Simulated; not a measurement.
# Sb2Pu2, r2SCAN +U: a self-consistent calculation at fixed positions

Program: an electronic-structure code (development build), plane waves with its own PAW datasets. The cell matches entry 1537951 of the Crystallography Open Database, at 1.055 times its volume per atom.

## Input

Lengths are in Å, energies in eV and positions fractional. Keys for the starting density, mixing and convergence are left out.

```yaml
crystal:
  lattice:
    - [3.168716, 6.337432, 3.168716]
    - [3.168716, 0.0, 3.168716]
    - [-3.168716, 0.0, 3.168716]
  atoms:
    - { symbol: Sb, position: [0.0, 0.5, 0.5], spin: 0.0 }
    - { symbol: Sb, position: [0.5, 0.5, 0.0], spin: 0.0 }
    - { symbol: Pu, position: [0.0, 0.0, 0.0], spin: 3.5 }
    - { symbol: Pu, position: [0.5, 0.0, 0.5], spin: -3.5 }
  symmetry: { detect: false, time_reversal: true }
kpoints:
  mp_grid: { grid: [3, 5, 4], shift: [0.0, 0.5, 0.0] }
magnetization:
  spin_polarized: true
scf:
  occupations: { method: gaussian, width: 0.1041 }
hamiltonian:
  pseudopotentials: { kind: paw }
  xc: r2scan
  hubbard:
    projectors: all-electron-ortho-atomic
    sites: [{ species: Pu, l: f, u: 7.22, j: 0.59 }]
basis:
  ecutwfc: 500
```

## Result

- Free energy: -43159.0726 eV per cell, -10789.7682 eV per atom (its zero depends on the PAW datasets)
- Energy extrapolated to zero smearing: -43159.0723 eV per cell
- Valence electrons: 62
- k-points at the start of the run: 31
- Spin: collinear
- Total spin moment of the cell: about 0.0 μB

Electrons near each atom are the smooth valence density's integral over a sphere (radii in Å: Sb 1.40, Pu 1.40). The spheres may overlap, only waves up to 11 Å⁻¹ are summed, and the values aren't ionic charges. The spin moments are the program's own, from other spheres that don't overlap.

| Atom | Electrons | Spin moment, μB |
|---|---|---|
| Sb 1 | 13.35 | -0.04 |
| Sb 2 | 13.35 | 0.04 |
| Pu 3 | 13.10 | 2.97 |
| Pu 4 | 13.10 | -2.97 |

Long-wave Fourier components of the smooth valence density, as the integral over the cell of the density times exp(-iG·r), in electrons:

| h k l | d, Å | Re | Im |
|---|---|---|---|
| 1 0 -1 | 3.659 | -2.37 | 0.00 |
| 2 1 0 | 3.659 | -2.46 | 0.00 |
| 0 1 0 | 3.659 | -2.45 | 0.00 |
| 1 0 1 | 3.659 | -2.37 | 0.00 |
| 1 1 -1 | 3.169 | 34.5 | 0.00 |
| 1 1 1 | 3.169 | 34.5 | 0.00 |
| 2 0 0 | 3.169 | 34.4 | 0.00 |
| 2 1 -1 | 2.834 | 0.04 | 0.00 |
| 0 1 1 | 2.834 | -0.03 | 0.00 |
| 0 1 -1 | 2.834 | 0.03 | 0.00 |
| 2 1 1 | 2.834 | -0.04 | 0.00 |
| 2 2 0 | 2.241 | 22.4 | 0.00 |
| 0 0 2 | 2.241 | 22.7 | 0.00 |
| 1 -1 1 | 2.241 | 22.4 | 0.00 |

This state isn't known to be the ground state. An open f shell has many self-consistent states, and a run often ends in a higher one.
